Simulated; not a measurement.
# S4BeAl2, BLYP: a self-consistent calculation at fixed positions

Program: an electronic-structure code (development build), plane waves with its own PAW datasets. The cell is a known structure type with other elements put in, at an estimated volume. It was generated, and needn't be a real material.

## Input

Lengths are in Å, energies in eV and positions fractional. Keys for the starting density, mixing and convergence are left out.

```yaml
crystal:
  lattice:
    - [0.0, 5.327859, 0.0]
    - [5.327859, 0.0, 0.0]
    - [2.66393, 2.66393, -4.941006]
  atoms:
    - { symbol: S, position: [0.37, 0.38, 0.74] }
    - { symbol: S, position: [0.62, 0.11, 0.26] }
    - { symbol: S, position: [0.89, 0.88, 0.74] }
    - { symbol: S, position: [0.12, 0.63, 0.26] }
    - { symbol: Be, position: [0.5, 0.5, 0.0] }
    - { symbol: Al, position: [0.75, 0.25, 0.5] }
    - { symbol: Al, position: [0.0, 0.0, 0.0] }
kpoints:
  mp_grid: { grid: [4, 4, 4], shift: [0.0, 0.0, 0.0] }
magnetization:
  spin_polarized: false
scf:
  occupations: { method: fermi_dirac }
  lower_state_search: "off"
hamiltonian:
  pseudopotentials: { kind: paw }
  xc: blyp
basis:
  ecutwfc: 420
```

## Result

- Free energy: -4808.5986 eV per cell, -686.9427 eV per atom (its zero depends on the PAW datasets)
- Energy extrapolated to zero smearing: -4808.5986 eV per cell
- Valence electrons: 32
- k-points at the start of the run: 14
- Spin: not polarised

Electrons near each atom are the smooth valence density's integral over a sphere (radii in Å: S 1.32, Be 1.31, Al 1.40). The spheres may overlap, only waves up to 11 Å⁻¹ are summed, and the values aren't ionic charges.

| Atom | Electrons |
|---|---|
| S 1 | 5.49 |
| S 2 | 5.49 |
| S 3 | 5.49 |
| S 4 | 5.49 |
| Be 5 | 1.62 |
| Al 6 | 2.52 |
| Al 7 | 2.54 |

Long-wave Fourier components of the smooth valence density, as its integral over the cell times exp(-iG·r), in electrons:

| h k l | d, Å | Re | Im |
|---|---|---|---|
| 0 1 0 | 4.690 | 0.72 | -0.98 |
| 1 0 0 | 4.690 | 0.72 | 0.98 |
| 0 1 1 | 4.690 | 0.72 | 0.98 |
| 1 0 1 | 4.690 | 0.72 | -0.98 |
| 1 -1 0 | 3.767 | 0.63 | 0.00 |
| 1 1 1 | 3.767 | 0.63 | 0.00 |
| 1 -1 1 | 2.996 | 1.44 | 10.8 |
| 1 -1 -1 | 2.996 | 1.44 | -10.8 |
| 1 1 0 | 2.996 | 1.44 | 10.8 |
| 1 1 2 | 2.996 | 1.44 | -10.8 |
| 0 1 2 | 2.802 | -0.29 | -0.39 |
| 0 1 -1 | 2.802 | -0.29 | 0.39 |
| 1 0 2 | 2.802 | -0.29 | 0.39 |
| 1 0 -1 | 2.802 | -0.29 | -0.39 |

This state isn't known to be the ground state.
